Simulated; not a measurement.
# Ga2Se4P, PBE: a self-consistent calculation at fixed positions

Program: an electronic-structure code (development build), plane waves with its own PAW datasets. The cell is a known structure type with other elements put in, then strained and with its atoms displaced. It was generated, and needn't be a real material.

## Input

Lengths are in Å, energies in eV and positions fractional. Keys for the starting density, mixing and convergence are left out.

```yaml
crystal:
  lattice:
    - [-0.00189, 5.693538, 0.000493]
    - [5.673368, -0.00189, 0.019317]
    - [2.81752, 2.845359, -5.343962]
  atoms:
    - { symbol: Ga, position: [0.73648, 0.248256, 0.50888] }
    - { symbol: Se, position: [0.358559, 0.406994, 0.719943] }
    - { symbol: Se, position: [0.650261, 0.072919, 0.276313] }
    - { symbol: Se, position: [0.84127, 0.866486, 0.787725] }
    - { symbol: Se, position: [0.173577, 0.588824, 0.258882] }
    - { symbol: Ga, position: [0.4779, 0.506096, 0.018428] }
    - { symbol: P, position: [0.011215, 0.994576, 0.981618] }
kpoints:
  mp_grid: { grid: [4, 4, 4], shift: [0.0, 0.0, 0.0] }
magnetization:
  spin_polarized: false
scf:
  occupations: { method: cold, width: 0.0196 }
  lower_state_search: "off"
hamiltonian:
  pseudopotentials: { kind: paw }
  xc: pbe
basis:
  ecutwfc: 420
```

## Result

- Free energy: -30197.4637 eV per cell, -4313.9234 eV per atom (its zero depends on the PAW datasets)
- Energy extrapolated to zero smearing: -30197.4635 eV per cell
- Valence electrons: 95
- k-points at the start of the run: 36
- Spin: not polarised

Electrons near each atom are the smooth valence density's integral over a sphere (radii in Å: Ga 1.40, Se 1.40, P 1.39). The spheres may overlap, only waves up to 11 Å⁻¹ are summed, and the values aren't ionic charges.

| Atom | Electrons |
|---|---|
| Ga 1 | 12.08 |
| Se 2 | 14.97 |
| Se 3 | 15.01 |
| Se 4 | 15.22 |
| Se 5 | 15.33 |
| Ga 6 | 12.51 |
| P 7 | 4.50 |

Long-wave Fourier components of the smooth valence density, as its integral over the cell times exp(-iG·r), in electrons:

| h k l | d, Å | Re | Im |
|---|---|---|---|
| 0 0 1 | 5.354 | 1.04 | -0.74 |
| 1 0 0 | 5.027 | -11.5 | 8.96 |
| 0 1 0 | 5.027 | -9.25 | -6.65 |
| 1 0 1 | 5.027 | -5.04 | -7.24 |
| 0 1 1 | 4.999 | -5.39 | 14.8 |
| 1 -1 0 | 4.020 | 5.00 | 18.9 |
| 1 1 1 | 4.017 | 2.72 | -3.51 |
| 1 -1 1 | 3.222 | 29.4 | 40.6 |
| 1 1 0 | 3.221 | 17.8 | 46.6 |
| 1 -1 -1 | 3.208 | 16.9 | -39.2 |
| 1 1 2 | 3.206 | 17.4 | -45.3 |
| 0 1 -1 | 3.030 | -4.67 | 13.9 |
| 1 0 -1 | 3.024 | -0.72 | -8.95 |
| 1 0 2 | 3.024 | -14.1 | 14.8 |

This state isn't known to be the ground state.
